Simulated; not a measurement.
# FeO3Ba, r2SCAN +U: a self-consistent calculation at fixed positions

Program: an electronic-structure code (development build), plane waves with its own PAW datasets. The cell is a known structure type with other elements put in, at an estimated volume. It was generated, and needn't be a real material.

## Input

Lengths are in Å, energies in eV and positions fractional. Keys for the starting density, mixing and convergence are left out.

```yaml
crystal:
  lattice:
    - [3.95760767, 0.0, 0.0]
    - [0.0, 3.95760767, 0.0]
    - [0.0, 0.0, 3.95760767]
  atoms:
    - { symbol: Fe, position: [0.0, 0.0, 0.0], spin: 4.0 }
    - { symbol: O, position: [0.5, 0.0, 0.0] }
    - { symbol: O, position: [0.0, 0.5, 0.0] }
    - { symbol: O, position: [0.0, 0.0, 0.5] }
    - { symbol: Ba, position: [0.5, 0.5, 0.5] }
kpoints:
  mp_grid: { grid: [5, 5, 5], shift: [0.0, 0.0, 0.0] }
magnetization:
  spin_polarized: true
scf:
  occupations: { method: fermi_dirac, width: 0.0202 }
hamiltonian:
  pseudopotentials: { kind: paw }
  xc: r2scan
  hubbard:
    projectors: all-electron-ortho-atomic
    sites: [{ species: Fe, l: d, u_eff: 1.61 }]
basis:
  ecutwfc: 500
```

## Result

- Free energy: -12158.3086 eV per cell, -2431.6617 eV per atom (its zero depends on the PAW datasets)
- Energy extrapolated to zero smearing: -12158.3071 eV per cell
- Valence electrons: 44
- k-points at the start of the run: 10
- Spin: collinear
- Total spin moment of the cell: about 4.0 μB

Electrons near each atom are the smooth valence density's integral over a sphere (radii in Å: Fe 1.40, O 0.95, Ba 1.40). The spheres may overlap, only waves up to 11 Å⁻¹ are summed, and the values aren't ionic charges. The spin moments are the program's own, from other spheres that don't overlap.

| Atom | Electrons | Spin moment, μB |
|---|---|---|
| Fe 1 | 16.02 | 3.53 |
| O 2 | 5.68 | 0.06 |
| O 3 | 5.68 | 0.06 |
| O 4 | 5.68 | 0.06 |
| Ba 5 | 7.45 | 0.01 |

Eigenvalues of the Hubbard occupation matrices (spin up; spin down):

- Fe 1 3d: 0.88 0.88 1.00 1.00 1.00; 0.18 0.18 0.18 0.28 0.28

Long-wave Fourier components of the smooth valence density, as its integral over the cell times exp(-iG·r), in electrons:

| h k l | d, Å | Re | Im |
|---|---|---|---|
| 0 0 1 | 3.958 | 12.5 | 0.00 |
| 0 1 0 | 3.958 | 12.5 | 0.00 |
| 1 0 0 | 3.958 | 12.5 | 0.00 |
| 0 1 1 | 2.799 | 9.33 | 0.00 |
| 0 1 -1 | 2.799 | 9.33 | 0.00 |
| 1 0 1 | 2.799 | 9.33 | 0.00 |
| 1 0 -1 | 2.799 | 9.33 | 0.00 |
| 1 1 0 | 2.799 | 9.33 | 0.00 |
| 1 -1 0 | 2.799 | 9.33 | 0.00 |
| 1 1 1 | 2.285 | -3.14 | 0.00 |
| 1 1 -1 | 2.285 | -3.14 | 0.00 |
| 1 -1 1 | 2.285 | -3.14 | 0.00 |
| 1 -1 -1 | 2.285 | -3.14 | 0.00 |
| 0 0 2 | 1.979 | 18.0 | 0.00 |

This state isn't known to be the ground state.
